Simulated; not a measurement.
# InI3Mn, r2SCAN: a self-consistent calculation at fixed positions

Program: an electronic-structure code (development build), plane waves with its own PAW datasets. The cell is a known structure type with other elements put in, at an estimated volume. It was generated, and needn't be a real material.

## Input

Lengths are in Å, energies in eV and positions fractional. Keys for the starting density, mixing and convergence are left out.

```yaml
crystal:
  lattice:
    - [6.229038, 0.0, 0.0]
    - [0.0, 6.229038, 0.0]
    - [0.0, 0.0, 6.229038]
  atoms:
    - { symbol: In, position: [0.5, 0.5, 0.5] }
    - { symbol: I, position: [0.0, 0.5, 0.5] }
    - { symbol: I, position: [0.5, 0.0, 0.5] }
    - { symbol: I, position: [0.5, 0.5, 0.0] }
    - { symbol: Mn, position: [0.0, 0.0, 0.0] }
kpoints:
  mp_grid: { grid: [3, 3, 3], shift: [0.0, 0.0, 0.0] }
magnetization:
  spin_polarized: false
scf:
  occupations: { method: fermi_dirac }
  lower_state_search: "off"
hamiltonian:
  pseudopotentials: { kind: paw }
  xc: r2scan
basis:
  ecutwfc: 500
```

## Result

- Free energy: -32094.0190 eV per cell, -6418.8038 eV per atom (its zero depends on the PAW datasets)
- Energy extrapolated to zero smearing: -32093.7989 eV per cell
- Valence electrons: 79
- k-points at the start of the run: 4
- Spin: not polarised

Electrons near each atom are the smooth valence density's integral over a sphere (radii in Å: In 1.40, I 1.40, Mn 1.40). The spheres may overlap, only waves up to 11 Å⁻¹ are summed, and the values aren't ionic charges.

| Atom | Electrons |
|---|---|
| In 1 | 11.21 |
| I 2 | 15.06 |
| I 3 | 15.06 |
| I 4 | 15.06 |
| Mn 5 | 13.54 |

Long-wave Fourier components of the smooth valence density, as its integral over the cell times exp(-iG·r), in electrons:

| h k l | d, Å | Re | Im |
|---|---|---|---|
| 0 0 1 | 6.229 | -12.6 | 0.00 |
| 0 1 0 | 6.229 | -12.6 | 0.00 |
| 1 0 0 | 6.229 | -12.6 | 0.00 |
| 0 1 1 | 4.405 | 8.64 | 0.00 |
| 0 1 -1 | 4.405 | 8.64 | 0.00 |
| 1 0 1 | 4.405 | 8.64 | 0.00 |
| 1 0 -1 | 4.405 | 8.64 | 0.00 |
| 1 1 0 | 4.405 | 8.64 | 0.00 |
| 1 -1 0 | 4.405 | 8.64 | 0.00 |
| 1 1 1 | 3.596 | 37.5 | 0.00 |
| 1 1 -1 | 3.596 | 37.5 | 0.00 |
| 1 -1 1 | 3.596 | 37.5 | 0.00 |
| 1 -1 -1 | 3.596 | 37.5 | 0.00 |
| 0 0 2 | 3.115 | 49.7 | 0.00 |

This state isn't known to be the ground state.
